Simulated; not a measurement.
# In2IBr5, PBE: a self-consistent calculation at fixed positions

Program: an electronic-structure code (development build), plane waves with its own PAW datasets. The cell is a crystal's, with a point defect. It was generated, and needn't be a real material.

## Input

Lengths are in Å, energies in eV and positions fractional. Keys for the starting density, mixing and convergence are left out.

```yaml
crystal:
  lattice:
    - [6.681124, 0.022983, -0.115401]
    - [3.320433, -5.647443, -0.090771]
    - [2.278714, -0.028171, -6.238703]
  atoms:
    - { symbol: In, position: [0.149391, 0.68309, 0.989889] }
    - { symbol: In, position: [0.851264, 0.367037, 0.969434] }
    - { symbol: I, position: [0.264898, 0.985768, 0.722537] }
    - { symbol: Br, position: [0.803648, 0.959103, 0.238366] }
    - { symbol: Br, position: [0.929304, 0.687954, 0.734988] }
    - { symbol: Br, position: [0.444265, 0.634985, 0.234321] }
    - { symbol: Br, position: [0.035198, 0.357824, 0.260451] }
    - { symbol: Br, position: [0.573717, 0.343891, 0.767043] }
kpoints:
  mp_grid: { grid: [4, 3, 3], shift: [0.5, 0.0, 0.5] }
magnetization:
  spin_polarized: false
scf:
  occupations: { method: fermi_dirac }
  lower_state_search: "off"
hamiltonian:
  pseudopotentials: { kind: paw }
  xc: pbe
total_charge: -1
basis:
  ecutwfc: 420
```

## Result

- Free energy: -32621.9628 eV per cell, -4077.7454 eV per atom (its zero depends on the PAW datasets)
- Energy extrapolated to zero smearing: -32621.9014 eV per cell
- Valence electrons: 79
- k-points at the start of the run: 18
- Spin: not polarised

Electrons near each atom are the smooth valence density's integral over a sphere (radii in Å: In 1.40, I 1.40, Br 1.40). The spheres may overlap, only waves up to 11 Å⁻¹ are summed, and the values aren't ionic charges.

| Atom | Electrons |
|---|---|
| In 1 | 11.70 |
| In 2 | 11.63 |
| I 3 | 15.25 |
| Br 4 | 6.25 |
| Br 5 | 6.22 |
| Br 6 | 6.18 |
| Br 7 | 6.17 |
| Br 8 | 6.16 |

Long-wave Fourier components of the smooth valence density, as its integral over the cell times exp(-iG·r), in electrons:

| h k l | d, Å | Re | Im |
|---|---|---|---|
| 0 0 1 | 6.198 | 20.0 | 11.6 |
| 0 1 0 | 5.659 | -4.12 | 4.83 |
| 1 0 0 | 5.486 | 13.2 | -7.43 |
| 1 1 0 | 5.437 | 8.95 | -9.75 |
| 1 1 1 | 4.943 | 17.0 | 2.09 |
| 1 0 1 | 4.939 | 20.5 | 0.94 |
| 0 1 1 | 4.204 | -11.8 | 9.66 |
| 0 1 -1 | 4.155 | -12.2 | -6.96 |
| 1 0 -1 | 3.592 | 0.40 | 3.24 |
| 1 1 -1 | 3.563 | -0.79 | 0.94 |
| 2 1 1 | 3.302 | 15.9 | -8.46 |
| 1 -1 0 | 3.243 | -15.5 | -10.9 |
| 1 2 0 | 3.213 | -16.4 | -2.57 |
| 1 1 2 | 3.161 | 3.39 | 7.50 |

This state isn't known to be the ground state.
